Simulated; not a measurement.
# Sn4Yb2Pd2Li2Be2B2O6, PBE: a self-consistent calculation at fixed positions

Program: an electronic-structure code (development build), plane waves with its own PAW datasets. The cell is a stack of two films. It was generated, and needn't be a real material.

## Input

Lengths are in Å, energies in eV and positions fractional. Keys for the starting density, mixing and convergence are left out.

```yaml
crystal:
  lattice:
    - [5.376975, -0.028977, -0.117839]
    - [-1.962104, -4.167962, 0.1261]
    - [-0.311647, -0.281974, 13.452547]
  atoms:
    - { symbol: Sn, position: [0.11489, 0.672821, 0.35228] }
    - { symbol: Sn, position: [0.683201, 0.947612, 0.064405] }
    - { symbol: Sn, position: [0.689007, 0.932447, 0.417078] }
    - { symbol: Sn, position: [0.114445, 0.674617, 0.117533] }
    - { symbol: Yb, position: [0.561434, 0.395171, 0.240097] }
    - { symbol: Yb, position: [0.268948, 0.244258, 0.533802] }
    - { symbol: Pd, position: [0.986646, 0.096498, 0.241142] }
    - { symbol: Pd, position: [0.817658, 0.518264, 0.536323] }
    - { symbol: Li, position: [0.146431, 0.943056, 0.858556] }
    - { symbol: Li, position: [0.708858, 0.569986, 0.755201] }
    - { symbol: Be, position: [0.489491, 0.595362, 0.926781] }
    - { symbol: Be, position: [0.366095, 0.921793, 0.68479] }
    - { symbol: B, position: [0.794136, 0.242785, 0.898505] }
    - { symbol: B, position: [0.0329, 0.286927, 0.714748] }
    - { symbol: O, position: [0.757231, 0.527888, 0.875543] }
    - { symbol: O, position: [0.101038, 0.020732, 0.739745] }
    - { symbol: O, position: [0.523276, 0.962351, 0.889736] }
    - { symbol: O, position: [0.322384, 0.570814, 0.711763] }
    - { symbol: O, position: [0.742655, 0.204104, 0.689096] }
    - { symbol: O, position: [0.118809, 0.332455, 0.913896] }
kpoints:
  mp_grid: { grid: [4, 4, 2], shift: [0.0, 0.5, 0.5] }
magnetization:
  spin_polarized: false
scf:
  occupations: { method: fermi_dirac }
  lower_state_search: "off"
hamiltonian:
  pseudopotentials: { kind: paw }
  xc: pbe
basis:
  ecutwfc: 420
```

## Result

- Free energy: -69953.1757 eV per cell, -3497.6588 eV per atom (its zero depends on the PAW datasets)
- Energy extrapolated to zero smearing: -69953.0357 eV per cell
- Valence electrons: 192
- k-points at the start of the run: 16
- Spin: not polarised

Electrons near each atom are the smooth valence density's integral over a sphere (radii in Å: Sn 1.40, Yb 1.40, Pd 1.40, Li 1.40, Be 1.31, B 1.15, O 0.95). The spheres may overlap, only waves up to 11 Å⁻¹ are summed, and the values aren't ionic charges.

| Atom | Electrons |
|---|---|
| Sn 1 | 12.34 |
| Sn 2 | 12.36 |
| Sn 3 | 12.32 |
| Sn 4 | 12.23 |
| Yb 5 | 22.08 |
| Yb 6 | 22.10 |
| Pd 7 | 17.42 |
| Pd 8 | 17.29 |
| Li 9 | 4.13 |
| Li 10 | 4.08 |
| Be 11 | 2.70 |
| Be 12 | 2.84 |
| B 13 | 4.02 |
| B 14 | 4.12 |
| O 15 | 5.90 |
| O 16 | 5.85 |
| O 17 | 5.80 |
| O 18 | 5.78 |
| O 19 | 5.74 |
| O 20 | 5.65 |

Long-wave Fourier components of the smooth valence density, as its integral over the cell times exp(-iG·r), in electrons:

| h k l | d, Å | Re | Im |
|---|---|---|---|
| 0 0 1 | 13.434 | -20.6 | -23.7 |
| 0 0 2 | 6.717 | -6.69 | -6.24 |
| 1 0 0 | 4.876 | 10.3 | 9.26 |
| 1 0 -1 | 4.619 | -11.2 | 8.96 |
| 1 0 1 | 4.549 | 4.66 | 5.89 |
| 0 0 3 | 4.478 | -24.0 | 24.1 |
| 0 1 0 | 4.176 | -8.26 | -18.2 |
| 1 -1 0 | 4.147 | 12.5 | -6.52 |
| 0 1 1 | 4.035 | 16.4 | 14.2 |
| 1 -1 -1 | 4.032 | -13.2 | 20.0 |
| 1 0 -2 | 3.991 | 3.29 | 1.37 |
| 0 1 -1 | 3.942 | 6.51 | 16.2 |
| 1 0 2 | 3.903 | -6.68 | -1.78 |
| 1 -1 1 | 3.896 | -18.4 | 10.1 |

This state isn't known to be the ground state.
